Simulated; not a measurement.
# YPd2Sn, PBE with spin-orbit coupling: a self-consistent calculation at fixed positions

Program: an electronic-structure code (development build), plane waves with its own PAW datasets. The cell is strained, with displaced atoms. It was generated, and needn't be a real material.

## Input

Lengths are in Å, energies in eV and positions fractional. Keys for the starting density, mixing and convergence are left out.

```yaml
crystal:
  lattice:
    - [-0.061567, 3.298529, 3.276909]
    - [3.305398, -0.061195, 3.276536]
    - [3.259607, 3.252366, -0.015403]
  atoms:
    - { symbol: "Y", position: [0.480508, 0.496295, 0.495593] }
    - { symbol: Pd, position: [0.265903, 0.262493, 0.225713] }
    - { symbol: Pd, position: [0.736849, 0.760165, 0.757012] }
    - { symbol: Sn, position: [0.984311, 0.025362, 0.009761] }
kpoints:
  mp_grid: { grid: [5, 5, 5], shift: [0.0, 0.0, 0.5] }
magnetization:
  noncollinear: true
  spin_orbit: true
scf:
  occupations: { method: fermi_dirac, width: 0.1143 }
hamiltonian:
  pseudopotentials: { kind: paw_fr }
  xc: pbe
basis:
  ecutwfc: 420
```

## Result

- Free energy: -23828.6741 eV per cell, -5957.1685 eV per atom (its zero depends on the PAW datasets)
- Energy extrapolated to zero smearing: -23828.6357 eV per cell
- Valence electrons: 61
- k-points at the start of the run: 63
- Spin: spinor wavefunctions, with every site's spin moment under 0.01 μB

Electrons near each atom are the smooth valence density's integral over a sphere (radii in Å: Y 1.40, Pd 1.40, Sn 1.40). The spheres may overlap, only waves up to 11 Å⁻¹ are summed, and the values aren't ionic charges.

| Atom | Electrons |
|---|---|
| Y 1 | 9.11 |
| Pd 2 | 17.45 |
| Pd 3 | 17.43 |
| Sn 4 | 12.42 |

Long-wave Fourier components of the smooth valence density, as the integral over the cell of the density times exp(-iG·r), in electrons:

| h k l | d, Å | Re | Im |
|---|---|---|---|
| 1 0 0 | 3.853 | 0.55 | 0.16 |
| 0 1 0 | 3.852 | 2.74 | -1.70 |
| 0 0 1 | 3.782 | 5.71 | -0.63 |
| 1 1 1 | 3.759 | 3.09 | -2.33 |
| 0 1 1 | 3.312 | -10.5 | -1.22 |
| 1 0 1 | 3.305 | -10.4 | 0.07 |
| 1 1 0 | 3.284 | -10.3 | 2.31 |
| 1 -1 0 | 2.378 | 28.6 | 3.18 |
| 1 0 -1 | 2.338 | 27.8 | 0.22 |
| 0 1 -1 | 2.335 | 28.0 | -2.91 |
| 1 2 1 | 2.326 | 27.7 | -2.78 |
| 2 1 1 | 2.324 | 27.8 | 0.30 |
| 1 1 2 | 2.302 | 27.4 | 0.10 |
| 1 -1 -1 | 2.015 | 4.83 | 1.48 |

This state isn't known to be the ground state.
